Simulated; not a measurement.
# Rb4Si6, a composed functional: a self-consistent calculation at fixed positions

Program: an electronic-structure code (development build), plane waves with its own PAW datasets. The cell is a known structure type with other elements put in, at an estimated volume. It was generated, and needn't be a real material.

## Input

Lengths are in Å, energies in eV and positions fractional. Keys for the starting density, mixing and convergence are left out.

```yaml
crystal:
  lattice:
    - [-4.779138, 0.0, 4.523216]
    - [4.779138, 0.0, 4.523216]
    - [0.0, 7.188357, 4.523216]
  atoms:
    - { symbol: Rb, position: [0.75, 0.25, 0.5] }
    - { symbol: Rb, position: [0.25, 0.75, 0.5] }
    - { symbol: Si, position: [0.1246, 0.1246, 0.1424] }
    - { symbol: Si, position: [0.267, 0.267, 0.8576] }
    - { symbol: Si, position: [0.8754, 0.8754, 0.8576] }
    - { symbol: Si, position: [0.733, 0.733, 0.1424] }
    - { symbol: Si, position: [0.8565, 0.8565, 0.287] }
    - { symbol: Si, position: [0.1435, 0.1435, 0.713] }
    - { symbol: Rb, position: [0.71227, 0.28773, 0.0] }
    - { symbol: Rb, position: [0.28773, 0.71227, 0.0] }
kpoints:
  mp_grid: { grid: [3, 3, 3], shift: [0.5, 0.5, 0.5] }
magnetization:
  spin_polarized: false
scf:
  occupations: { method: fermi_dirac }
  lower_state_search: "off"
hamiltonian:
  pseudopotentials: { kind: paw }
  xc: { exchange: r2scan, correlation: pbesol }
basis:
  ecutwfc: 500
```

## Result

- Free energy: -16982.0929 eV per cell, -1698.2093 eV per atom (its zero depends on the PAW datasets)
- Energy extrapolated to zero smearing: -16981.9993 eV per cell
- Valence electrons: 60
- k-points at the start of the run: 8
- Spin: not polarised

Electrons near each atom are the smooth valence density's integral over a sphere (radii in Å: Rb 1.40, Si 1.40). The spheres may overlap, only waves up to 11 Å⁻¹ are summed, and the values aren't ionic charges.

| Atom | Electrons |
|---|---|
| Rb 1 | 7.49 |
| Rb 2 | 7.49 |
| Si 3 | 3.77 |
| Si 4 | 3.77 |
| Si 5 | 3.77 |
| Si 6 | 3.77 |
| Si 7 | 3.75 |
| Si 8 | 3.75 |
| Rb 9 | 7.52 |
| Rb 10 | 7.52 |

Long-wave Fourier components of the smooth valence density, as its integral over the cell times exp(-iG·r), in electrons:

| h k l | d, Å | Re | Im |
|---|---|---|---|
| 0 0 1 | 7.188 | 6.71 | 0.00 |
| 0 1 0 | 5.976 | 3.95 | 0.00 |
| 0 1 1 | 5.976 | 3.95 | 0.00 |
| 1 0 0 | 5.976 | 3.95 | 0.00 |
| 1 0 1 | 5.976 | 3.95 | 0.00 |
| 1 -1 0 | 4.779 | -8.35 | 0.00 |
| 1 1 1 | 4.523 | -2.58 | 0.00 |
| 1 -1 1 | 3.980 | 5.20 | 0.00 |
| 1 -1 -1 | 3.980 | 5.20 | 0.00 |
| 0 1 2 | 3.872 | -5.24 | 0.00 |
| 0 1 -1 | 3.872 | -5.24 | 0.00 |
| 1 0 2 | 3.872 | -5.24 | 0.00 |
| 1 0 -1 | 3.872 | -5.24 | 0.00 |
| 1 1 0 | 3.828 | 17.1 | 0.00 |

This state isn't known to be the ground state.
